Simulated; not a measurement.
# Ag4O4, a composed functional: a self-consistent calculation at fixed positions

Program: an electronic-structure code (development build), plane waves with its own PAW datasets. The cell is strained, with displaced atoms. It was generated, and needn't be a real material.

## Input

Lengths are in Å, energies in eV and positions fractional. Keys for the starting density, mixing and convergence are left out.

```yaml
crystal:
  lattice:
    - [5.748326, -0.170106, -0.073453]
    - [-0.101098, 3.489595, 0.058626]
    - [-1.688886, 0.13637, 5.410461]
  atoms:
    - { symbol: Ag, position: [0.026056, 0.987339, 0.042119] }
    - { symbol: Ag, position: [0.015055, 0.489879, 0.509717] }
    - { symbol: Ag, position: [0.53027, 0.028409, 0.517536] }
    - { symbol: Ag, position: [0.491695, 0.472692, 0.041675] }
    - { symbol: O, position: [0.283537, 0.364637, 0.216993] }
    - { symbol: O, position: [0.673234, 0.848762, 0.236722] }
    - { symbol: O, position: [0.703561, 0.6812, 0.752366] }
    - { symbol: O, position: [0.286083, 0.187201, 0.755282] }
kpoints:
  mp_grid: { grid: [2, 4, 2], shift: [0, 0, 0] }
magnetization:
  spin_polarized: false
scf:
  occupations: { method: fermi_dirac }
hamiltonian:
  pseudopotentials: { kind: paw }
  xc:
    exchange: pbe
    correlation: pbe
    exx: [{ coeff: 0.374, omega: 1.16 }, { coeff: 0.127 }]
basis:
  ecutwfc: 420
```

## Result

The hybrid ran on the mesh above. Its free energy and density were then corrected to a 4×5×4 mesh, by adding the change that a PBE run showed between the two meshes.

- Free energy: -32633.3338 eV per cell, -4079.1667 eV per atom (its zero depends on the PAW datasets)
- Valence electrons: 100
- k-points at the start of the run: 12
- Spin: not polarised

Electrons near each atom are the smooth valence density's integral over a sphere (radii in Å: Ag 1.40, O 0.95). The spheres may overlap, only waves up to 11 Å⁻¹ are summed, and the values aren't ionic charges.

| Atom | Electrons |
|---|---|
| Ag 1 | 18.11 |
| Ag 2 | 18.00 |
| Ag 3 | 18.32 |
| Ag 4 | 19.02 |
| O 5 | 5.76 |
| O 6 | 5.67 |
| O 7 | 5.61 |
| O 8 | 5.61 |

Long-wave Fourier components of the smooth valence density, as its integral over the cell times exp(-iG·r), in electrons:

| h k l | d, Å | Re | Im |
|---|---|---|---|
| 1 0 0 | 5.461 | -6.29 | -2.63 |
| 0 0 1 | 5.386 | 0.81 | -5.54 |
| 1 0 -1 | 4.612 | 0.43 | -5.54 |
| 0 1 0 | 3.484 | -0.51 | -4.30 |
| 1 0 1 | 3.352 | -2.04 | -4.71 |
| 1 -1 0 | 3.000 | 13.4 | 0.55 |
| 0 1 1 | 2.969 | 0.83 | 2.04 |
| 0 1 -1 | 2.883 | 0.04 | 0.87 |
| 1 1 0 | 2.878 | -13.8 | 6.89 |
| 1 -1 -1 | 2.873 | 40.5 | 0.50 |
| 2 0 -1 | 2.810 | -0.12 | 9.48 |
| 1 0 -2 | 2.780 | 7.09 | -2.60 |
| 2 0 0 | 2.731 | 31.7 | -11.3 |
| 1 1 -1 | 2.695 | 36.1 | 6.19 |

This state isn't known to be the ground state.
